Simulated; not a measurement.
# BiO4, PBE: a self-consistent calculation at fixed positions

Program: an electronic-structure code (development build), plane waves with its own PAW datasets. The system is an isolated atom, molecule or cluster in a periodic box.

## Input

Lengths are in Å, energies in eV and positions fractional. Keys for the starting density, mixing and convergence are left out.

```yaml
crystal:
  lattice:
    - [12.661158, 0.0, 0.0]
    - [0.0, 12.743534, 0.0]
    - [0.0, 0.0, 12.523358]
  atoms:
    - { symbol: Bi, position: [0.486217603, 0.521539292, 0.469333651] }
    - { symbol: O, position: [0.609658683, 0.535611724, 0.394636423] }
    - { symbol: O, position: [0.390341317, 0.612181905, 0.42569022] }
    - { symbol: O, position: [0.508438403, 0.550269955, 0.605363577] }
    - { symbol: O, position: [0.434195992, 0.387818095, 0.451673076] }
kpoints:
  mp_grid: { grid: [1, 1, 1], shift: [0.0, 0.0, 0.0] }
magnetization:
  spin_polarized: false
scf:
  occupations: { method: methfessel_paxton, width: 0.0594 }
  lower_state_search: "off"
hamiltonian:
  pseudopotentials: { kind: paw }
  xc: pbe
basis:
  ecutwfc: 420
```

## Result

- Free energy: -14647.7942 eV per cell, -2929.5588 eV per atom (its zero depends on the PAW datasets)
- Energy extrapolated to zero smearing: -14647.7853 eV per cell
- Valence electrons: 39
- k-points at the start of the run: 1
- Spin: not polarised

Electrons near each atom are the smooth valence density's integral over a sphere (radii in Å: Bi 1.40, O 0.95). The spheres may overlap, only waves up to 11 Å⁻¹ are summed, and the values aren't ionic charges.

| Atom | Electrons |
|---|---|
| Bi 1 | 14.57 |
| O 2 | 5.53 |
| O 3 | 5.62 |
| O 4 | 5.62 |
| O 5 | 5.52 |

Long-wave Fourier components of the smooth valence density, as its integral over the cell times exp(-iG·r), in electrons:

| h k l | d, Å | Re | Im |
|---|---|---|---|
| 0 1 0 | 12.743 | -34.5 | 5.09 |
| 1 0 0 | 12.661 | -34.6 | -3.31 |
| 0 0 1 | 12.523 | -34.1 | -7.15 |
| 1 1 0 | 8.982 | 30.8 | -2.25 |
| 1 -1 0 | 8.982 | 30.6 | 5.91 |
| 0 1 1 | 8.932 | 30.7 | 1.95 |
| 0 1 -1 | 8.932 | 29.5 | -9.96 |
| 1 0 1 | 8.904 | 29.9 | 8.89 |
| 1 0 -1 | 8.904 | 30.9 | -1.79 |
| 1 1 1 | 7.299 | -27.2 | -3.65 |
| 1 1 -1 | 7.299 | -26.9 | 5.60 |
| 1 -1 1 | 7.299 | -26.8 | -9.59 |
| 1 -1 -1 | 7.299 | -26.9 | -1.18 |
| 0 2 0 | 6.372 | 23.3 | -9.14 |

This state isn't known to be the ground state.
